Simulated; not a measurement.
# Fe2Cr4S8, r2SCAN: a self-consistent calculation at fixed positions

Program: an electronic-structure code (development build), plane waves with its own PAW datasets. The cell matches entry 9014102 of the Crystallography Open Database, at 0.985 times its volume per atom.

## Input

Lengths are in Å, energies in eV and positions fractional. Keys for the starting density, mixing and convergence are left out.

```yaml
crystal:
  lattice:
    - [0.0, 4.96371269, 4.96371269]
    - [4.96371269, 0.0, 4.96371269]
    - [4.96371269, 4.96371269, 0.0]
  atoms:
    - { symbol: Fe, position: [0.125, 0.125, 0.125] }
    - { symbol: Fe, position: [0.875, 0.875, 0.875] }
    - { symbol: Cr, position: [0.5, 0.5, 0.5] }
    - { symbol: Cr, position: [0.0, 0.5, 0.5] }
    - { symbol: Cr, position: [0.5, 0.5, 0.0] }
    - { symbol: Cr, position: [0.5, 0.0, 0.5] }
    - { symbol: S, position: [0.25954, 0.25954, 0.25954] }
    - { symbol: S, position: [0.27862, 0.74046, 0.74046] }
    - { symbol: S, position: [0.25954, 0.25954, 0.72138] }
    - { symbol: S, position: [0.74046, 0.27862, 0.74046] }
    - { symbol: S, position: [0.72138, 0.25954, 0.25954] }
    - { symbol: S, position: [0.74046, 0.74046, 0.74046] }
    - { symbol: S, position: [0.25954, 0.72138, 0.25954] }
    - { symbol: S, position: [0.74046, 0.74046, 0.27862] }
kpoints:
  mp_grid: { grid: [3, 3, 3], shift: [0.0, 0.0, 0.0] }
magnetization:
  spin_polarized: false
scf:
  occupations: { method: fermi_dirac }
  lower_state_search: "off"
hamiltonian:
  pseudopotentials: { kind: paw }
  xc: r2scan
basis:
  ecutwfc: 500
```

## Result

- Free energy: -29751.5732 eV per cell, -2125.1124 eV per atom (its zero depends on the PAW datasets)
- Energy extrapolated to zero smearing: -29751.1588 eV per cell
- Valence electrons: 136
- k-points at the start of the run: 4
- Spin: not polarised

Electrons near each atom are the smooth valence density's integral over a sphere (radii in Å: Fe 1.40, Cr 1.40, S 1.32). The spheres may overlap, only waves up to 11 Å⁻¹ are summed, and the values aren't ionic charges.

| Atom | Electrons |
|---|---|
| Fe 1 | 15.62 |
| Fe 2 | 15.62 |
| Cr 3 | 13.49 |
| Cr 4 | 13.49 |
| Cr 5 | 13.49 |
| Cr 6 | 13.49 |
| S 7 | 5.47 |
| S 8 | 5.47 |
| S 9 | 5.47 |
| S 10 | 5.47 |
| S 11 | 5.47 |
| S 12 | 5.47 |
| S 13 | 5.47 |
| S 14 | 5.47 |

Long-wave Fourier components of the smooth valence density, as its integral over the cell times exp(-iG·r), in electrons:

| h k l | d, Å | Re | Im |
|---|---|---|---|
| 0 0 1 | 5.732 | -7.66 | 0.00 |
| 0 1 0 | 5.732 | -7.66 | 0.00 |
| 1 0 0 | 5.732 | -7.66 | 0.00 |
| 1 1 1 | 5.732 | 7.66 | 0.00 |
| 0 1 -1 | 3.510 | 25.0 | 0.00 |
| 1 0 -1 | 3.510 | 25.0 | 0.00 |
| 1 1 2 | 3.510 | -25.0 | 0.00 |
| 1 2 1 | 3.510 | -25.0 | 0.00 |
| 1 -1 0 | 3.510 | 25.0 | 0.00 |
| 2 1 1 | 3.510 | -25.0 | 0.00 |
| 0 1 2 | 2.993 | -34.1 | 0.00 |
| 0 2 1 | 2.993 | -34.1 | 0.00 |
| 1 0 2 | 2.993 | -34.1 | 0.00 |
| 1 1 -1 | 2.993 | 34.1 | 0.00 |

This state isn't known to be the ground state.
